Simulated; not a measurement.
# Cs2F6Co, a composed functional: a self-consistent calculation at fixed positions

Program: an electronic-structure code (development build), plane waves with its own PAW datasets. The cell is a crystal's, with a point defect. It was generated, and needn't be a real material.

## Input

Lengths are in Å, energies in eV and positions fractional. Keys for the starting density, mixing and convergence are left out.

```yaml
crystal:
  lattice:
    - [-0.016309, 4.412864, 4.381055]
    - [4.385047, -0.014773, 4.379519]
    - [4.372849, 4.39913, -0.002575]
  atoms:
    - { symbol: Cs, position: [0.251556, 0.243457, 0.240867] }
    - { symbol: Cs, position: [0.7271, 0.762782, 0.753482] }
    - { symbol: F, position: [0.820648, 0.175553, 0.201951] }
    - { symbol: F, position: [0.216036, 0.816391, 0.183955] }
    - { symbol: F, position: [0.188206, 0.81907, 0.830821] }
    - { symbol: Co, position: [0.810541, 0.203692, 0.799714] }
    - { symbol: F, position: [0.172187, 0.236849, 0.781165] }
    - { symbol: F, position: [0.832676, 0.806671, 0.178693] }
    - { symbol: F, position: [0.016169, 0.981651, 0.008865] }
kpoints:
  mp_grid: { grid: [4, 4, 4], shift: [0.0, 0.0, 0.5] }
magnetization:
  spin_polarized: false
scf:
  occupations: { method: fermi_dirac }
  lower_state_search: "off"
hamiltonian:
  pseudopotentials: { kind: paw }
  xc: { exchange: { rpw86: 0.42, slater: 0.58 }, correlation: lyp }
basis:
  ecutwfc: 420
```

## Result

- Free energy: -20972.1912 eV per cell, -2330.2435 eV per atom (its zero depends on the PAW datasets)
- Energy extrapolated to zero smearing: -20971.9653 eV per cell
- Valence electrons: 77
- k-points at the start of the run: 32
- Spin: not polarised

Electrons near each atom are the smooth valence density's integral over a sphere (radii in Å: Cs 1.40, F 0.96, Co 1.39). The spheres may overlap, only waves up to 11 Å⁻¹ are summed, and the values aren't ionic charges.

| Atom | Electrons |
|---|---|
| Cs 1 | 6.65 |
| Cs 2 | 6.66 |
| F 3 | 6.59 |
| F 4 | 6.63 |
| F 5 | 6.66 |
| Co 6 | 16.35 |
| F 7 | 6.60 |
| F 8 | 6.65 |
| F 9 | 6.80 |

Long-wave Fourier components of the smooth valence density, as the integral over the cell of the density times exp(-iG·r), in electrons:

| h k l | d, Å | Re | Im |
|---|---|---|---|
| 1 0 0 | 5.086 | 23.7 | 6.53 |
| 0 1 0 | 5.083 | 22.1 | -8.03 |
| 0 0 1 | 5.065 | 22.9 | 7.80 |
| 1 1 1 | 5.061 | 23.6 | 6.10 |
| 1 0 1 | 4.413 | 4.05 | 3.60 |
| 0 1 1 | 4.387 | 20.7 | 0.56 |
| 1 1 0 | 4.382 | 19.3 | -1.71 |
| 1 -1 0 | 3.122 | 0.30 | 5.89 |
| 0 1 -1 | 3.110 | -1.19 | 1.19 |
| 2 1 1 | 3.109 | 1.19 | 5.62 |
| 1 0 -1 | 3.102 | 14.6 | -1.41 |
| 1 1 2 | 3.101 | 1.11 | 7.88 |
| 1 2 1 | 3.099 | 13.7 | 0.16 |
| 2 0 1 | 2.663 | 1.32 | -3.34 |

This state isn't known to be the ground state. Spin polarisation was switched off, and a magnetic state may lie much lower.
